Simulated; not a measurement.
# F6Sn2, PBE: a self-consistent calculation at fixed positions

Program: an electronic-structure code (development build), plane waves with its own PAW datasets. The cell is a known structure type with other elements put in, then strained and with its atoms displaced. It was generated, and needn't be a real material.

## Input

Lengths are in Å, energies in eV and positions fractional. Keys for the starting density, mixing and convergence are left out.

```yaml
crystal:
  lattice:
    - [1.406939, -4.467657, 0.020257]
    - [0.008502, 2.482848, -4.031061]
    - [6.361458, 4.524816, -0.001411]
  atoms:
    - { symbol: F, position: [0.821216, 0.754927, 0.743799] }
    - { symbol: F, position: [0.256995, 0.329307, 0.750207] }
    - { symbol: F, position: [0.686698, 0.164826, 0.76467] }
    - { symbol: F, position: [0.13877, 0.232711, 0.226423] }
    - { symbol: F, position: [0.761369, 0.668681, 0.250159] }
    - { symbol: F, position: [0.337901, 0.805188, 0.253128] }
    - { symbol: Sn, position: [0.957373, 0.980114, 0.999123] }
    - { symbol: Sn, position: [0.504032, 0.529014, 0.491897] }
kpoints:
  mp_grid: { grid: [5, 5, 3], shift: [0.5, 0.5, 0.5] }
magnetization:
  spin_polarized: false
scf:
  occupations: { method: methfessel_paxton, width: 0.0459 }
  lower_state_search: "off"
hamiltonian:
  pseudopotentials: { kind: paw }
  xc: pbe
total_charge: 1
basis:
  ecutwfc: 420
```

## Result

- Free energy: -16898.1218 eV per cell, -2112.2652 eV per atom (its zero depends on the PAW datasets)
- Energy extrapolated to zero smearing: -16898.1215 eV per cell
- Valence electrons: 69
- k-points at the start of the run: 38
- Spin: not polarised

Electrons near each atom are the smooth valence density's integral over a sphere (radii in Å: F 0.96, Sn 1.40). The spheres may overlap, only waves up to 11 Å⁻¹ are summed, and the values aren't ionic charges.

| Atom | Electrons |
|---|---|
| F 1 | 6.59 |
| F 2 | 6.56 |
| F 3 | 6.60 |
| F 4 | 6.60 |
| F 5 | 6.61 |
| F 6 | 6.61 |
| Sn 7 | 11.72 |
| Sn 8 | 11.67 |

Long-wave Fourier components of the smooth valence density, as its integral over the cell times exp(-iG·r), in electrons:

| h k l | d, Å | Re | Im |
|---|---|---|---|
| 0 0 1 | 7.301 | 1.24 | -0.50 |
| 0 1 0 | 4.022 | 0.19 | 3.41 |
| 1 -1 -1 | 4.017 | -0.17 | 0.08 |
| 1 0 0 | 3.976 | 0.83 | 4.02 |
| 0 1 1 | 3.832 | 28.4 | -1.15 |
| 1 -1 0 | 3.818 | 27.6 | 5.13 |
| 1 0 -1 | 3.804 | 27.3 | 2.51 |
| 0 0 2 | 3.651 | -17.7 | 0.16 |
| 1 -1 -2 | 3.282 | 7.86 | 2.65 |
| 0 1 -1 | 3.278 | 8.09 | -3.22 |
| 1 0 1 | 3.245 | 8.77 | 1.22 |
| 0 1 2 | 2.989 | -0.67 | 1.38 |
| 1 0 -2 | 2.982 | 0.47 | 3.57 |
| 1 -1 1 | 2.978 | 0.33 | 0.92 |

This state isn't known to be the ground state.
